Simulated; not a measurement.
# ZnTa, PBE: a self-consistent calculation at fixed positions

Program: an electronic-structure code (development build), plane waves with its own PAW datasets. The cell is a known structure type with other elements put in, then strained and with its atoms displaced. It was generated, and needn't be a real material.

## Input

Lengths are in Å, energies in eV and positions fractional. Keys for the starting density, mixing and convergence are left out.

```yaml
crystal:
  lattice:
    - [3.069429, 0.012588, 0.124335]
    - [0.012588, 3.136721, -0.055569]
    - [0.124335, -0.055569, 3.299093]
  atoms:
    - { symbol: Zn, position: [0.507613, 0.511736, 0.511244] }
    - { symbol: Ta, position: [0.988734, 0.992434, 0.996686] }
kpoints:
  mp_grid: { grid: [6, 6, 6], shift: [0.0, 0.5, 0.5] }
magnetization:
  spin_polarized: false
scf:
  occupations: { method: fermi_dirac }
  lower_state_search: "off"
hamiltonian:
  pseudopotentials: { kind: paw }
  xc: pbe
basis:
  ecutwfc: 420
```

## Result

- Free energy: -13250.8083 eV per cell, -6625.4041 eV per atom (its zero depends on the PAW datasets)
- Energy extrapolated to zero smearing: -13250.7860 eV per cell
- Valence electrons: 25
- k-points at the start of the run: 108
- Spin: not polarised

Electrons near each atom are the smooth valence density's integral over a sphere (radii in Å: Zn 1.40, Ta 1.40). The spheres may overlap, only waves up to 11 Å⁻¹ are summed, and the values aren't ionic charges.

| Atom | Electrons |
|---|---|
| Zn 1 | 11.77 |
| Ta 2 | 11.18 |

Long-wave Fourier components of the smooth valence density, as its integral over the cell times exp(-iG·r), in electrons:

| h k l | d, Å | Re | Im |
|---|---|---|---|
| 0 0 1 | 3.290 | -1.58 | 0.79 |
| 0 1 0 | 3.135 | -1.75 | 0.98 |
| 1 0 0 | 3.062 | -1.88 | 0.89 |
| 1 0 1 | 2.335 | 11.6 | -0.43 |
| 0 1 -1 | 2.310 | 11.6 | 0.10 |
| 0 1 1 | 2.231 | 11.0 | -0.71 |
| 1 1 0 | 2.202 | 10.8 | -0.35 |
| 1 -1 0 | 2.180 | 10.8 | 0.27 |
| 1 0 -1 | 2.159 | 10.6 | 0.35 |
| 1 -1 1 | 1.888 | -2.98 | 0.40 |
| 1 1 1 | 1.857 | -2.92 | 1.53 |
| 1 1 -1 | 1.804 | -3.03 | 0.56 |
| 1 -1 -1 | 1.754 | -3.02 | -0.53 |
| 0 0 2 | 1.645 | 7.50 | -0.65 |

This state isn't known to be the ground state.
